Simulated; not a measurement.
# NH3, BLYP: a self-consistent calculation at fixed positions

Program: an electronic-structure code (development build), plane waves with its own PAW datasets. The system is an isolated atom, molecule or cluster in a periodic box.

## Input

Lengths are in Å, energies in eV and positions fractional. Keys for the starting density, mixing and convergence are left out.

```yaml
crystal:
  lattice:
    - [10.276281, 0.0, 0.0]
    - [0.0, 9.942672, 0.0]
    - [0.0, 0.0, 9.191297]
  atoms:
    - { symbol: "N", position: [0.49924731, 0.506168139, 0.532462913] }
    - { symbol: H, position: [0.49316274, 0.43220495, 0.467537087] }
    - { symbol: H, position: [0.58182615, 0.56779505, 0.495167321] }
    - { symbol: H, position: [0.41817385, 0.563358998, 0.482881706] }
kpoints:
  mp_grid: { grid: [1, 1, 1], shift: [0.0, 0.0, 0.0] }
magnetization:
  spin_polarized: false
scf:
  occupations: { method: fermi_dirac, width: 0.0362 }
  lower_state_search: "off"
hamiltonian:
  pseudopotentials: { kind: paw }
  xc: blyp
basis:
  ecutwfc: 420
```

## Result

- Free energy: -433.6243 eV per cell, -108.4061 eV per atom (its zero depends on the PAW datasets)
- Energy extrapolated to zero smearing: -433.6243 eV per cell
- Valence electrons: 8
- k-points at the start of the run: 1
- Spin: not polarised

Electrons near each atom are the smooth valence density's integral over a sphere (radii in Å: N 1.02, H 0.66). The spheres may overlap, only waves up to 11 Å⁻¹ are summed, and the values aren't ionic charges.

| Atom | Electrons |
|---|---|
| N 1 | 5.32 |
| H 2 | 1.11 |
| H 3 | 0.83 |
| H 4 | 0.83 |

Long-wave Fourier components of the smooth valence density, as its integral over the cell times exp(-iG·r), in electrons:

| h k l | d, Å | Re | Im |
|---|---|---|---|
| 1 0 0 | 10.276 | -7.50 | -0.07 |
| 0 1 0 | 9.943 | -7.47 | 0.52 |
| 0 0 1 | 9.191 | -7.42 | 0.85 |
| 1 1 0 | 7.146 | 7.00 | -0.36 |
| 1 -1 0 | 7.146 | 7.03 | 0.49 |
| 1 0 1 | 6.851 | 6.94 | -0.77 |
| 1 0 -1 | 6.851 | 6.98 | 0.88 |
| 0 1 1 | 6.749 | 6.90 | -1.32 |
| 0 1 -1 | 6.749 | 6.98 | 0.34 |
| 1 1 1 | 5.641 | -6.45 | 1.14 |
| 1 1 -1 | 5.641 | -6.57 | -0.45 |
| 1 -1 1 | 5.641 | -6.57 | 0.35 |
| 1 -1 -1 | 5.641 | -6.50 | -1.27 |
| 2 0 0 | 5.138 | 6.20 | 0.12 |

This state isn't known to be the ground state.
